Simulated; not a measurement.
# Mg5Yb5, PBE: a self-consistent calculation at fixed positions

Program: an electronic-structure code (development build), plane waves with its own PAW datasets. The cell is a slab in vacuum. It was generated, and needn't be a real material.

## Input

Lengths are in Å, energies in eV and positions fractional. Keys for the starting density, mixing and convergence are left out.

```yaml
crystal:
  lattice:
    - [3.578038, 0.0, 0.0]
    - [-0.05226, 3.620365, 0.0]
    - [0.0, 0.0, 31.279195]
  atoms:
    - { symbol: Mg, position: [0.944291, 0.964547, 0.09512] }
    - { symbol: Mg, position: [0.999469, 0.029637, 0.206025] }
    - { symbol: Mg, position: [0.046792, 0.107178, 0.327802] }
    - { symbol: Mg, position: [0.800025, 0.036265, 0.432002] }
    - { symbol: Mg, position: [0.971574, 0.119651, 0.55408] }
    - { symbol: Yb, position: [0.502034, 0.512504, 0.019061] }
    - { symbol: Yb, position: [0.574736, 0.49243, 0.153856] }
    - { symbol: Yb, position: [0.473327, 0.576279, 0.259456] }
    - { symbol: Yb, position: [0.476325, 0.430862, 0.379079] }
    - { symbol: Yb, position: [0.493088, 0.704009, 0.505156] }
kpoints:
  mp_grid: { grid: [5, 5, 1], shift: [0.0, 0.0, 0.0] }
magnetization:
  spin_polarized: false
scf:
  occupations: { method: fermi_dirac }
  lower_state_search: "off"
hamiltonian:
  pseudopotentials: { kind: paw }
  xc: pbe
basis:
  ecutwfc: 420
```

## Result

- Free energy: -78589.4730 eV per cell, -7858.9473 eV per atom (its zero depends on the PAW datasets)
- Energy extrapolated to zero smearing: -78589.2119 eV per cell
- Valence electrons: 170
- k-points at the start of the run: 13
- Spin: not polarised

Electrons near each atom are the smooth valence density's integral over a sphere (radii in Å: Mg 1.40, Yb 1.40). The spheres may overlap, only waves up to 11 Å⁻¹ are summed, and the values aren't ionic charges.

| Atom | Electrons |
|---|---|
| Mg 1 | 8.98 |
| Mg 2 | 9.19 |
| Mg 3 | 9.15 |
| Mg 4 | 9.14 |
| Mg 5 | 8.98 |
| Yb 6 | 21.97 |
| Yb 7 | 22.17 |
| Yb 8 | 22.11 |
| Yb 9 | 22.28 |
| Yb 10 | 22.14 |

Long-wave Fourier components of the smooth valence density, as its integral over the cell times exp(-iG·r), in electrons:

| h k l | d, Å | Re | Im |
|---|---|---|---|
| 0 0 1 | 31.279 | -17.5 | -86.9 |
| 0 0 2 | 15.640 | 19.7 | -7.75 |
| 0 0 3 | 10.426 | -12.1 | -9.16 |
| 0 0 4 | 7.820 | 19.3 | -7.90 |
| 0 0 5 | 6.256 | 9.99 | 10.4 |
| 0 0 6 | 5.213 | 21.9 | -27.5 |
| 0 0 7 | 4.468 | 7.97 | 15.5 |
| 0 0 8 | 3.910 | 41.4 | -36.9 |
| 0 1 0 | 3.620 | -39.5 | 7.11 |
| 0 1 1 | 3.596 | -18.4 | 24.5 |
| 0 1 -1 | 3.596 | -14.9 | -27.6 |
| 1 0 0 | 3.578 | -55.5 | 11.0 |
| 1 0 1 | 3.554 | 4.51 | 31.3 |
| 1 0 -1 | 3.554 | -3.59 | -25.2 |

This state isn't known to be the ground state.
